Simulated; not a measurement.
# Cu3SbS4, PBE: a self-consistent calculation at fixed positions

Program: an electronic-structure code (development build), plane waves with its own PAW datasets. The cell is a slab in vacuum. It was generated, and needn't be a real material.

## Input

Lengths are in Å, energies in eV and positions fractional. Keys for the starting density, mixing and convergence are left out.

```yaml
crystal:
  lattice:
    - [6.575537, 0.0, 0.0]
    - [-2.118246, 6.206497, 0.0]
    - [0.0, 0.0, 14.375226]
  atoms:
    - { symbol: Cu, position: [0.867693, 0.869873, 0.216988] }
    - { symbol: Sb, position: [0.387033, 0.373037, 0.203617] }
    - { symbol: S, position: [0.001771, 0.21772, 0.20472] }
    - { symbol: S, position: [0.029985, 0.731332, 0.078] }
    - { symbol: S, position: [0.479098, 0.738185, 0.20683] }
    - { symbol: S, position: [0.54226, 0.260927, 0.056595] }
    - { symbol: Cu, position: [0.378099, 0.884688, 0.067792] }
    - { symbol: Cu, position: [0.866586, 0.38197, 0.079689] }
kpoints:
  mp_grid: { grid: [3, 3, 1], shift: [0.0, 0.5, 0.0] }
magnetization:
  spin_polarized: false
scf:
  occupations: { method: fermi_dirac }
  lower_state_search: "off"
hamiltonian:
  pseudopotentials: { kind: paw }
  xc: pbe
basis:
  ecutwfc: 420
```

## Result

- Free energy: -29967.3552 eV per cell, -3745.9194 eV per atom (its zero depends on the PAW datasets)
- Energy extrapolated to zero smearing: -29967.2587 eV per cell
- Valence electrons: 96
- k-points at the start of the run: 5
- Spin: not polarised

Electrons near each atom are the smooth valence density's integral over a sphere (radii in Å: Cu 1.40, Sb 1.40, S 1.32). The spheres may overlap, only waves up to 11 Å⁻¹ are summed, and the values aren't ionic charges.

| Atom | Electrons |
|---|---|
| Cu 1 | 18.38 |
| Sb 2 | 13.16 |
| S 3 | 5.39 |
| S 4 | 5.31 |
| S 5 | 5.38 |
| S 6 | 5.44 |
| Cu 7 | 18.45 |
| Cu 8 | 18.79 |

Long-wave Fourier components of the smooth valence density, as its integral over the cell times exp(-iG·r), in electrons:

| h k l | d, Å | Re | Im |
|---|---|---|---|
| 0 0 1 | 14.375 | 55.2 | -64.8 |
| 0 0 2 | 7.188 | -8.03 | -56.4 |
| 1 0 0 | 6.223 | 1.47 | 5.22 |
| 0 1 0 | 6.207 | 3.02 | 3.53 |
| 1 0 1 | 5.711 | 3.84 | -2.58 |
| 1 0 -1 | 5.711 | -6.90 | 4.37 |
| 0 1 1 | 5.698 | 3.58 | -2.78 |
| 0 1 -1 | 5.698 | -3.73 | 2.73 |
| 1 -1 0 | 5.341 | -6.55 | -3.13 |
| 1 -1 1 | 5.006 | -22.0 | -20.4 |
| 1 -1 -1 | 5.006 | -28.3 | 4.53 |
| 0 0 3 | 4.792 | -16.7 | -14.1 |
| 1 0 2 | 4.705 | -3.25 | -6.09 |
| 1 0 -2 | 4.705 | -8.04 | -3.97 |

This state isn't known to be the ground state.
